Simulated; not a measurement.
# FeF3Na, LDA +U: a self-consistent calculation at fixed positions

Program: an electronic-structure code (development build), plane waves with its own PAW datasets. The cell is a known structure type with other elements put in, at an estimated volume. It was generated, and needn't be a real material.

## Input

Lengths are in Å, energies in eV and positions fractional. Keys for the starting density, mixing and convergence are left out.

```yaml
crystal:
  lattice:
    - [4.25059345, 0.0, 0.0]
    - [0.0, 4.25059345, 0.0]
    - [0.0, 0.0, 4.25059345]
  symmetry: { detect: false, time_reversal: true }
  atoms:
    - { symbol: Fe, position: [0.0, 0.0, 0.0], spin: 4.0 }
    - { symbol: F, position: [0.5, 0.0, 0.0] }
    - { symbol: F, position: [0.0, 0.5, 0.0] }
    - { symbol: F, position: [0.0, 0.0, 0.5] }
    - { symbol: Na, position: [0.5, 0.5, 0.5] }
kpoints:
  mp_grid: { grid: [4, 4, 4], shift: [0.0, 0.0, 0.0] }
magnetization:
  spin_polarized: true
scf:
  occupations: { method: fermi_dirac }
hamiltonian:
  pseudopotentials: { kind: paw }
  xc: lda
  hubbard:
    projectors: all-electron-ortho-atomic
    sites: [{ species: Fe, l: d, u_eff: 6.78 }]
basis:
  ecutwfc: 420
```

## Result

- Free energy: -8268.1938 eV per cell, -1653.6388 eV per atom (its zero depends on the PAW datasets)
- Energy extrapolated to zero smearing: -8268.1938 eV per cell
- Valence electrons: 46
- k-points at the start of the run: 36
- Spin: collinear
- Total spin moment of the cell: about 4.0 μB

Electrons near each atom are the smooth valence density's integral over a sphere (radii in Å: Fe 1.40, F 0.96, Na 1.40). The spheres may overlap, only waves up to 11 Å⁻¹ are summed, and the values aren't ionic charges. The spin moments are the program's own, from other spheres that don't overlap.

| Atom | Electrons | Spin moment, μB |
|---|---|---|
| Fe 1 | 15.11 | 3.53 |
| F 2 | 6.67 | 0.04 |
| F 3 | 6.66 | 0.03 |
| F 4 | 6.67 | 0.04 |
| Na 5 | 8.06 | 0.00 |

Eigenvalues of the Hubbard occupation matrices (spin up; spin down):

- Fe 1 3d: 1.00 1.00 1.00 1.00 1.00; 0.02 0.02 0.06 0.06 1.00

Long-wave Fourier components of the smooth valence density, as the integral over the cell of the density times exp(-iG·r), in electrons:

| h k l | d, Å | Re | Im |
|---|---|---|---|
| 0 0 1 | 4.251 | 11.9 | 0.00 |
| 0 1 0 | 4.251 | 11.9 | 0.00 |
| 1 0 0 | 4.251 | 11.9 | 0.00 |
| 0 1 1 | 3.006 | 12.3 | 0.00 |
| 0 1 -1 | 3.006 | 12.3 | 0.00 |
| 1 0 1 | 3.006 | 12.3 | 0.00 |
| 1 0 -1 | 3.006 | 12.5 | 0.00 |
| 1 1 0 | 3.006 | 12.3 | 0.00 |
| 1 -1 0 | 3.006 | 12.3 | 0.00 |
| 1 1 1 | 2.454 | -10.6 | 0.00 |
| 1 1 -1 | 2.454 | -10.5 | 0.00 |
| 1 -1 1 | 2.454 | -10.6 | 0.00 |
| 1 -1 -1 | 2.454 | -10.5 | 0.00 |
| 0 0 2 | 2.125 | 27.2 | 0.00 |

This state isn't known to be the ground state.
